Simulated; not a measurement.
# HgAg2I4, r2SCAN: a self-consistent calculation at fixed positions

Program: an electronic-structure code (development build), plane waves with its own PAW datasets. The cell matches entry 1509816 of the Crystallography Open Database, at 0.989 times its volume per atom.

## Input

Lengths are in Å, energies in eV and positions fractional. Keys for the starting density, mixing and convergence are left out.

```yaml
crystal:
  lattice:
    - [0.0, 6.293658, 0.0]
    - [6.293658, 0.0, 0.0]
    - [3.146829, 3.146829, -6.29316]
  atoms:
    - { symbol: Hg, position: [0.0, 0.0, 0.0] }
    - { symbol: Ag, position: [0.5, 0.5, 0.0] }
    - { symbol: I, position: [0.37, 0.39, 0.74] }
    - { symbol: I, position: [0.61, 0.11, 0.26] }
    - { symbol: I, position: [0.89, 0.87, 0.74] }
    - { symbol: I, position: [0.13, 0.63, 0.26] }
    - { symbol: Ag, position: [0.75, 0.25, 0.5] }
kpoints:
  mp_grid: { grid: [3, 3, 3], shift: [0.0, 0.0, 0.0] }
magnetization:
  spin_polarized: false
scf:
  occupations: { method: fermi_dirac, width: 0.1316 }
  lower_state_search: "off"
hamiltonian:
  pseudopotentials: { kind: paw }
  xc: r2scan
basis:
  ecutwfc: 500
```

## Result

- Free energy: -59149.9759 eV per cell, -8449.9966 eV per atom (its zero depends on the PAW datasets)
- Energy extrapolated to zero smearing: -59149.9756 eV per cell
- Valence electrons: 126
- k-points at the start of the run: 6
- Spin: not polarised

Electrons near each atom are the smooth valence density's integral over a sphere (radii in Å: Hg 1.40, Ag 1.40, I 1.40). The spheres may overlap, only waves up to 11 Å⁻¹ are summed, and the values aren't ionic charges.

| Atom | Electrons |
|---|---|
| Hg 1 | 18.60 |
| Ag 2 | 18.06 |
| I 3 | 15.14 |
| I 4 | 15.14 |
| I 5 | 15.14 |
| I 6 | 15.14 |
| Ag 7 | 18.06 |

Long-wave Fourier components of the smooth valence density, as its integral over the cell times exp(-iG·r), in electrons:

| h k l | d, Å | Re | Im |
|---|---|---|---|
| 0 0 1 | 6.293 | 13.9 | 0.00 |
| 0 1 0 | 5.629 | 0.47 | -14.0 |
| 0 1 1 | 5.629 | 0.47 | 14.0 |
| 1 0 0 | 5.629 | 0.47 | 14.0 |
| 1 0 1 | 5.629 | 0.47 | -14.0 |
| 1 1 1 | 4.450 | 15.5 | 0.00 |
| 1 -1 0 | 4.450 | 15.5 | 0.00 |
| 1 1 0 | 3.634 | 42.8 | 46.5 |
| 1 1 2 | 3.634 | 42.8 | -46.5 |
| 1 -1 1 | 3.634 | 42.8 | 46.5 |
| 1 -1 -1 | 3.634 | 42.8 | -46.5 |
| 0 1 2 | 3.491 | -0.05 | -15.7 |
| 0 1 -1 | 3.491 | -0.05 | 15.7 |
| 1 0 2 | 3.491 | -0.05 | 15.7 |

This state isn't known to be the ground state.
